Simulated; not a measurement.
# F6Rb2Co, a composed functional: a self-consistent calculation at fixed positions

Program: an electronic-structure code (development build), plane waves with its own PAW datasets. The cell is strained, with displaced atoms. It was generated, and needn't be a real material.

## Input

Lengths are in Å, energies in eV and positions fractional. Keys for the starting density, mixing and convergence are left out.

```yaml
crystal:
  lattice:
    - [-0.035585, 4.236536, 4.234131]
    - [3.964318, -0.021023, 4.219569]
    - [3.891723, 4.149379, 0.051572]
  atoms:
    - { symbol: F, position: [0.787481, 0.21661, 0.178351] }
    - { symbol: F, position: [0.203542, 0.811317, 0.193727] }
    - { symbol: F, position: [0.170133, 0.838845, 0.808095] }
    - { symbol: F, position: [0.790198, 0.184965, 0.811012] }
    - { symbol: F, position: [0.209335, 0.177233, 0.80025] }
    - { symbol: F, position: [0.831379, 0.791249, 0.186832] }
    - { symbol: Rb, position: [0.228219, 0.242179, 0.257956] }
    - { symbol: Rb, position: [0.722563, 0.748703, 0.760963] }
    - { symbol: Co, position: [0.01355, 0.007204, 0.002864] }
kpoints:
  mp_grid: { grid: [4, 4, 4], shift: [0.0, 0.5, 0.5] }
magnetization:
  spin_polarized: false
scf:
  occupations: { method: cold, width: 0.0239 }
  lower_state_search: "off"
hamiltonian:
  pseudopotentials: { kind: paw }
  xc: { exchange: { rpbe: 0.66, slater: 0.34 }, correlation: pbe }
basis:
  ecutwfc: 420
```

## Result

- Free energy: -16353.7561 eV per cell, -1817.0840 eV per atom (its zero depends on the PAW datasets)
- Energy extrapolated to zero smearing: -16353.7553 eV per cell
- Valence electrons: 77
- k-points at the start of the run: 32
- Spin: not polarised

Electrons near each atom are the smooth valence density's integral over a sphere (radii in Å: F 0.96, Rb 1.40, Co 1.39). The spheres may overlap, only waves up to 11 Å⁻¹ are summed, and the values aren't ionic charges.

| Atom | Electrons |
|---|---|
| F 1 | 6.94 |
| F 2 | 6.88 |
| F 3 | 7.16 |
| F 4 | 6.77 |
| F 5 | 6.97 |
| F 6 | 6.82 |
| Rb 7 | 7.48 |
| Rb 8 | 7.48 |
| Co 9 | 24.41 |

Long-wave Fourier components of the smooth valence density, as its integral over the cell times exp(-iG·r), in electrons:

| h k l | d, Å | Re | Im |
|---|---|---|---|
| 1 0 0 | 4.799 | 27.1 | -1.08 |
| 0 1 0 | 4.780 | 29.0 | -1.02 |
| 1 1 1 | 4.742 | 27.4 | -1.98 |
| 0 0 1 | 4.666 | 28.7 | 0.04 |
| 1 0 1 | 4.202 | 17.0 | -1.52 |
| 1 1 0 | 4.200 | 18.0 | -3.79 |
| 0 1 1 | 3.945 | 18.6 | 2.25 |
| 2 1 1 | 2.995 | 13.4 | 1.50 |
| 0 1 -1 | 2.947 | 14.8 | -2.63 |
| 1 -1 0 | 2.915 | 14.6 | -4.36 |
| 1 2 1 | 2.889 | 15.1 | -0.42 |
| 1 0 -1 | 2.862 | 14.9 | 1.88 |
| 1 1 2 | 2.838 | 14.3 | -1.28 |
| 2 0 1 | 2.547 | 10.3 | -2.16 |

This state isn't known to be the ground state.
